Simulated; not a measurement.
# RhTb2Si4Zr6, PBE: a self-consistent calculation at fixed positions

Program: an electronic-structure code (development build), plane waves with its own PAW datasets. The cell is a known structure type with other elements put in, then strained and with its atoms displaced. It was generated, and needn't be a real material.

## Input

Lengths are in Å, energies in eV and positions fractional. Keys for the starting density, mixing and convergence are left out.

```yaml
crystal:
  lattice:
    - [4.150388, 0.060347, 0.026982]
    - [-2.022932, 3.667056, 0.016717]
    - [-1.947384, 1.344943, 17.595134]
  atoms:
    - { symbol: Rh, position: [0.99913, 0.989728, 0.000596] }
    - { symbol: Tb, position: [0.443805, 0.579178, 0.297504] }
    - { symbol: Tb, position: [0.570282, 0.452518, 0.696851] }
    - { symbol: Si, position: [0.130211, 0.850242, 0.405536] }
    - { symbol: Si, position: [0.880069, 0.144783, 0.595059] }
    - { symbol: Zr, position: [0.650939, 0.293364, 0.048455] }
    - { symbol: Zr, position: [0.325731, 0.67461, 0.958426] }
    - { symbol: Zr, position: [0.809716, 0.194948, 0.443552] }
    - { symbol: Zr, position: [0.18078, 0.826062, 0.558177] }
    - { symbol: Si, position: [0.718454, 0.245994, 0.204729] }
    - { symbol: Si, position: [0.278074, 0.744566, 0.798647] }
    - { symbol: Zr, position: [0.056133, 0.942297, 0.155834] }
    - { symbol: Zr, position: [0.93052, 0.043931, 0.847332] }
kpoints:
  mp_grid: { grid: [5, 5, 1], shift: [0.0, 0.0, 0.0] }
magnetization:
  spin_polarized: false
scf:
  occupations: { method: fermi_dirac }
  lower_state_search: "off"
hamiltonian:
  pseudopotentials: { kind: paw }
  xc: pbe
basis:
  ecutwfc: 420
```

## Result

- Free energy: -53928.9534 eV per cell, -4148.3810 eV per atom (its zero depends on the PAW datasets)
- Energy extrapolated to zero smearing: -53928.0241 eV per cell
- Valence electrons: 143
- k-points at the start of the run: 13
- Spin: not polarised

Electrons near each atom are the smooth valence density's integral over a sphere (radii in Å: Rh 1.40, Tb 1.40, Si 1.40, Zr 1.40). The spheres may overlap, only waves up to 11 Å⁻¹ are summed, and the values aren't ionic charges.

| Atom | Electrons |
|---|---|
| Rh 1 | 16.97 |
| Tb 2 | 16.88 |
| Tb 3 | 16.87 |
| Si 4 | 3.74 |
| Si 5 | 3.81 |
| Zr 6 | 10.51 |
| Zr 7 | 10.51 |
| Zr 8 | 10.26 |
| Zr 9 | 10.30 |
| Si 10 | 3.71 |
| Si 11 | 3.65 |
| Zr 12 | 10.24 |
| Zr 13 | 10.21 |

Long-wave Fourier components of the smooth valence density, as its integral over the cell times exp(-iG·r), in electrons:

| h k l | d, Å | Re | Im |
|---|---|---|---|
| 0 0 1 | 17.596 | 14.8 | -0.78 |
| 0 0 2 | 8.798 | 11.3 | -1.85 |
| 0 0 3 | 5.865 | 22.7 | 1.27 |
| 0 0 4 | 4.399 | 17.7 | 0.20 |
| 0 1 0 | 3.683 | 4.40 | 2.98 |
| 0 1 1 | 3.668 | 18.7 | -0.36 |
| 1 0 0 | 3.659 | 1.17 | 1.24 |
| 1 0 -1 | 3.619 | 16.8 | -1.75 |
| 1 -1 -1 | 3.566 | 4.57 | -0.99 |
| 1 0 1 | 3.547 | 8.10 | 0.09 |
| 0 1 -1 | 3.544 | 11.9 | 1.23 |
| 1 -1 0 | 3.544 | 19.1 | -0.34 |
| 0 0 5 | 3.519 | 0.08 | -3.16 |
| 0 1 2 | 3.506 | 22.4 | -1.87 |

This state isn't known to be the ground state.
